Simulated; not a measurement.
# Na5SCoO2, r2SCAN: a self-consistent calculation at fixed positions

Program: an electronic-structure code (development build), plane waves with its own PAW datasets. The cell is a slab in vacuum. It was generated, and needn't be a real material.

## Input

Lengths are in Å, energies in eV and positions fractional. Keys for the starting density, mixing and convergence are left out.

```yaml
crystal:
  lattice:
    - [4.468106, 0.0, 0.0]
    - [0.015325, 7.81937, 0.0]
    - [0.0, 0.0, 12.942005]
  atoms:
    - { symbol: Na, position: [0.005772, 0.50165, 0.084277] }
    - { symbol: S, position: [0.510324, 0.494845, 0.259324] }
    - { symbol: Na, position: [0.490115, 0.249634, 0.087668] }
    - { symbol: Na, position: [0.985095, 0.250622, 0.257197] }
    - { symbol: Na, position: [0.510753, 0.747674, 0.088044] }
    - { symbol: Na, position: [0.014736, 0.74387, 0.251813] }
    - { symbol: Co, position: [0.00525, 0.995692, 0.086787] }
    - { symbol: O, position: [0.004208, 0.209225, 0.0892] }
    - { symbol: O, position: [0.994402, 0.775472, 0.080212] }
kpoints:
  mp_grid: { grid: [4, 3, 1], shift: [0.0, 0.0, 0.0] }
magnetization:
  spin_polarized: false
scf:
  occupations: { method: fermi_dirac, width: 0.0191 }
  lower_state_search: "off"
hamiltonian:
  pseudopotentials: { kind: paw }
  xc: r2scan
basis:
  ecutwfc: 500
```

## Result

- Free energy: -14619.7654 eV per cell, -1624.4184 eV per atom (its zero depends on the PAW datasets)
- Energy extrapolated to zero smearing: -14619.7489 eV per cell
- Valence electrons: 80
- k-points at the start of the run: 7
- Spin: not polarised

Electrons near each atom are the smooth valence density's integral over a sphere (radii in Å: Na 1.40, S 1.32, Co 1.39, O 0.95). The spheres may overlap, only waves up to 11 Å⁻¹ are summed, and the values aren't ionic charges.

| Atom | Electrons |
|---|---|
| Na 1 | 8.43 |
| S 2 | 5.22 |
| Na 3 | 8.40 |
| Na 4 | 8.32 |
| Na 5 | 8.42 |
| Na 6 | 8.30 |
| Co 7 | 17.80 |
| O 8 | 5.76 |
| O 9 | 5.74 |

Long-wave Fourier components of the smooth valence density, as its integral over the cell times exp(-iG·r), in electrons:

| h k l | d, Å | Re | Im |
|---|---|---|---|
| 0 0 1 | 12.942 | 46.2 | -51.8 |
| 0 1 0 | 7.819 | 4.18 | 0.48 |
| 0 1 1 | 6.693 | 8.98 | 1.61 |
| 0 1 -1 | 6.693 | 9.20 | 0.41 |
| 0 0 2 | 6.471 | 2.57 | -44.6 |
| 0 1 2 | 4.985 | 10.2 | -8.23 |
| 0 1 -2 | 4.985 | 8.58 | 10.1 |
| 1 0 0 | 4.468 | 28.7 | -0.38 |
| 0 0 3 | 4.314 | -1.04 | -28.5 |
| 1 0 1 | 4.223 | 15.3 | -20.0 |
| 1 0 -1 | 4.223 | 15.4 | 18.8 |
| 0 2 0 | 3.910 | -13.4 | -0.81 |
| 1 1 0 | 3.883 | 12.6 | 0.24 |
| 1 -1 0 | 3.876 | 12.3 | -1.15 |

This state isn't known to be the ground state.
